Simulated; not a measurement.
# O10Ga2In2BrSmBi2, PBE: a self-consistent calculation at fixed positions

Program: an electronic-structure code (development build), plane waves with its own PAW datasets. The cell is a stack of two films. It was generated, and needn't be a real material.

## Input

Lengths are in Å, energies in eV and positions fractional. Keys for the starting density, mixing and convergence are left out.

```yaml
crystal:
  lattice:
    - [3.556154, -0.001937, -0.007665]
    - [0.006041, -11.08552, -0.099186]
    - [-0.014374, 0.059599, 6.729288]
  atoms:
    - { symbol: O, position: [0.378863, 0.618627, 0.180119] }
    - { symbol: O, position: [0.443705, 0.127497, 0.318226] }
    - { symbol: O, position: [0.868013, 0.986867, 0.318308] }
    - { symbol: O, position: [0.441415, 0.413221, 0.087919] }
    - { symbol: O, position: [0.395815, 0.814908, 0.345716] }
    - { symbol: O, position: [0.933544, 0.329765, 0.342131] }
    - { symbol: Ga, position: [0.447673, 0.754883, 0.082942] }
    - { symbol: Ga, position: [0.427176, 0.298702, 0.208686] }
    - { symbol: In, position: [0.955694, 0.526416, 0.11532] }
    - { symbol: In, position: [0.368311, 0.012687, 0.159876] }
    - { symbol: Br, position: [0.953469, 0.673565, 0.833294] }
    - { symbol: Sm, position: [0.870423, 0.182445, 0.85772] }
    - { symbol: Bi, position: [0.419434, 0.894226, 0.592873] }
    - { symbol: Bi, position: [0.424303, 0.451222, 0.573483] }
    - { symbol: O, position: [0.339274, 0.025852, 0.80368] }
    - { symbol: O, position: [0.90837, 0.008563, 0.578253] }
    - { symbol: O, position: [0.392417, 0.330888, 0.827074] }
    - { symbol: O, position: [0.852808, 0.337105, 0.594851] }
kpoints:
  mp_grid: { grid: [5, 2, 3], shift: [0.5, 0.5, 0.5] }
magnetization:
  spin_polarized: false
scf:
  occupations: { method: fermi_dirac }
  lower_state_search: "off"
hamiltonian:
  pseudopotentials: { kind: paw }
  xc: pbe
basis:
  ecutwfc: 420
```

## Result

- Free energy: -60230.8979 eV per cell, -3346.1610 eV per atom (its zero depends on the PAW datasets)
- Energy extrapolated to zero smearing: -60230.4434 eV per cell
- Valence electrons: 165
- k-points at the start of the run: 15
- Spin: not polarised

Electrons near each atom are the smooth valence density's integral over a sphere (radii in Å: O 0.95, Ga 1.40, In 1.40, Br 1.40, Sm 1.40, Bi 1.40). The spheres may overlap, only waves up to 11 Å⁻¹ are summed, and the values aren't ionic charges.

| Atom | Electrons |
|---|---|
| O 1 | 5.92 |
| O 2 | 5.82 |
| O 3 | 5.61 |
| O 4 | 5.98 |
| O 5 | 5.81 |
| O 6 | 5.62 |
| Ga 7 | 13.11 |
| Ga 8 | 13.90 |
| In 9 | 11.89 |
| In 10 | 12.57 |
| Br 11 | 6.24 |
| Sm 12 | 13.70 |
| Bi 13 | 13.30 |
| Bi 14 | 12.94 |
| O 15 | 5.66 |
| O 16 | 5.57 |
| O 17 | 5.62 |
| O 18 | 5.65 |

Long-wave Fourier components of the smooth valence density, as its integral over the cell times exp(-iG·r), in electrons:

| h k l | d, Å | Re | Im |
|---|---|---|---|
| 0 1 0 | 11.084 | 3.58 | -15.9 |
| 0 0 1 | 6.728 | 8.20 | -17.6 |
| 0 1 -1 | 5.798 | -14.8 | -2.97 |
| 0 1 1 | 5.707 | -4.70 | 7.04 |
| 0 2 0 | 5.542 | 7.81 | 17.2 |
| 0 2 -1 | 4.316 | -13.7 | -24.0 |
| 0 2 1 | 4.241 | -13.3 | -25.3 |
| 0 3 0 | 3.695 | 15.8 | -5.95 |
| 1 0 0 | 3.556 | -30.0 | -17.0 |
| 1 1 0 | 3.387 | 5.72 | -9.51 |
| 1 -1 0 | 3.385 | -13.3 | 5.67 |
| 0 0 2 | 3.364 | -14.2 | -24.3 |
| 0 3 -1 | 3.263 | 1.56 | 3.91 |
| 0 1 -2 | 3.235 | -24.5 | -1.73 |

This state isn't known to be the ground state.
